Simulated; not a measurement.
# Ag4Hg2S4, a composed functional: a self-consistent calculation at fixed positions

Program: an electronic-structure code (development build), plane waves with its own PAW datasets. The cell matches entry 9009717 of the Crystallography Open Database, at 1.042 times its volume per atom.

## Input

Lengths are in Å, energies in eV and positions fractional. Keys for the starting density, mixing and convergence are left out.

```yaml
crystal:
  lattice:
    - [4.095589, 0.0, 0.0]
    - [0.0, 8.116352, 0.0]
    - [-1.964279, 0.0, 6.37708]
  atoms:
    - { symbol: Ag, position: [0.6297, 0.1511, 0.4081] }
    - { symbol: Ag, position: [0.3703, 0.6511, 0.0919] }
    - { symbol: Ag, position: [0.3703, 0.8489, 0.5919] }
    - { symbol: Ag, position: [0.6297, 0.3489, 0.9081] }
    - { symbol: Hg, position: [0.0, 0.0, 0.0] }
    - { symbol: Hg, position: [0.0, 0.5, 0.5] }
    - { symbol: S, position: [0.2014, 0.3705, 0.2338] }
    - { symbol: S, position: [0.7986, 0.8705, 0.2662] }
    - { symbol: S, position: [0.7986, 0.6295, 0.7662] }
    - { symbol: S, position: [0.2014, 0.1295, 0.7338] }
kpoints:
  mp_grid: { grid: [5, 3, 3], shift: [0.0, 0.5, 0.0] }
magnetization:
  spin_polarized: false
scf:
  occupations: { method: gaussian, width: 0.1077 }
  lower_state_search: "off"
hamiltonian:
  pseudopotentials: { kind: paw }
  xc: { exchange: r2scan, correlation: pbe }
basis:
  ecutwfc: 500
```

## Result

- Free energy: -61691.6169 eV per cell, -6169.1617 eV per atom (its zero depends on the PAW datasets)
- Energy extrapolated to zero smearing: -61691.6169 eV per cell
- Valence electrons: 140
- k-points at the start of the run: 16
- Spin: not polarised

Electrons near each atom are the smooth valence density's integral over a sphere (radii in Å: Ag 1.40, Hg 1.40, S 1.32). The spheres may overlap, only waves up to 11 Å⁻¹ are summed, and the values aren't ionic charges.

| Atom | Electrons |
|---|---|
| Ag 1 | 17.96 |
| Ag 2 | 17.96 |
| Ag 3 | 17.96 |
| Ag 4 | 17.96 |
| Hg 5 | 18.59 |
| Hg 6 | 18.59 |
| S 7 | 5.36 |
| S 8 | 5.36 |
| S 9 | 5.36 |
| S 10 | 5.36 |

Long-wave Fourier components of the smooth valence density, as its integral over the cell times exp(-iG·r), in electrons:

| h k l | d, Å | Re | Im |
|---|---|---|---|
| 0 1 1 | 5.014 | 0.29 | 0.00 |
| 0 1 -1 | 5.014 | 0.29 | 0.00 |
| 0 2 0 | 4.058 | 10.1 | 0.00 |
| 1 0 0 | 3.914 | -6.23 | 0.00 |
| 1 1 0 | 3.526 | 24.0 | 0.00 |
| 1 -1 0 | 3.526 | -24.0 | 0.00 |
| 1 1 -1 | 3.504 | 24.8 | 0.00 |
| 1 -1 -1 | 3.504 | 24.8 | 0.00 |
| 0 2 1 | 3.424 | -15.7 | 0.00 |
| 0 2 -1 | 3.424 | 15.7 | 0.00 |
| 0 0 2 | 3.188 | 36.1 | 0.00 |
| 0 1 2 | 2.968 | 35.9 | 0.00 |
| 0 1 -2 | 2.968 | -35.9 | 0.00 |
| 1 0 -2 | 2.930 | 42.8 | 0.00 |

This state isn't known to be the ground state.
